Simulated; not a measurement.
# CsF, revPBE: a self-consistent calculation at fixed positions

Program: an electronic-structure code (development build), plane waves with its own PAW datasets. The cell is a known structure type with other elements put in, at an estimated volume. It was generated, and needn't be a real material.

## Input

Lengths are in Å, energies in eV and positions fractional. Keys for the starting density, mixing and convergence are left out.

```yaml
crystal:
  lattice:
    - [0.0, 2.880751, 2.880751]
    - [2.880751, 0.0, 2.880751]
    - [2.880751, 2.880751, 0.0]
  atoms:
    - { symbol: Cs, position: [0.0, 0.0, 0.0] }
    - { symbol: F, position: [0.5, 0.5, 0.5] }
kpoints:
  mp_grid: { grid: [5, 5, 5], shift: [0.0, 0.0, 0.0] }
magnetization:
  spin_polarized: false
scf:
  occupations: { method: fermi_dirac }
  lower_state_search: "off"
hamiltonian:
  pseudopotentials: { kind: paw }
  xc: revpbe
basis:
  ecutwfc: 420
```

## Result

- Free energy: -6489.6923 eV per cell, -3244.8461 eV per atom (its zero depends on the PAW datasets)
- Energy extrapolated to zero smearing: -6489.6923 eV per cell
- Valence electrons: 16
- k-points at the start of the run: 10
- Spin: not polarised

Electrons near each atom are the smooth valence density's integral over a sphere (radii in Å: Cs 1.40, F 0.96). The spheres may overlap, only waves up to 11 Å⁻¹ are summed, and the values aren't ionic charges.

| Atom | Electrons |
|---|---|
| Cs 1 | 6.75 |
| F 2 | 6.71 |

Long-wave Fourier components of the smooth valence density, as its integral over the cell times exp(-iG·r), in electrons:

| h k l | d, Å | Re | Im |
|---|---|---|---|
| 0 0 1 | 3.326 | -2.24 | 0.00 |
| 0 1 0 | 3.326 | -2.24 | 0.00 |
| 1 0 0 | 3.326 | -2.24 | 0.00 |
| 1 1 1 | 3.326 | -2.24 | 0.00 |
| 0 1 1 | 2.881 | 8.27 | 0.00 |
| 1 0 1 | 2.881 | 8.27 | 0.00 |
| 1 1 0 | 2.881 | 8.27 | 0.00 |
| 0 1 -1 | 2.037 | 4.76 | 0.00 |
| 1 0 -1 | 2.037 | 4.76 | 0.00 |
| 1 1 2 | 2.037 | 4.76 | 0.00 |
| 1 2 1 | 2.037 | 4.76 | 0.00 |
| 1 -1 0 | 2.037 | 4.76 | 0.00 |
| 2 1 1 | 2.037 | 4.76 | 0.00 |
| 0 1 2 | 1.737 | -3.29 | 0.00 |

This state isn't known to be the ground state.
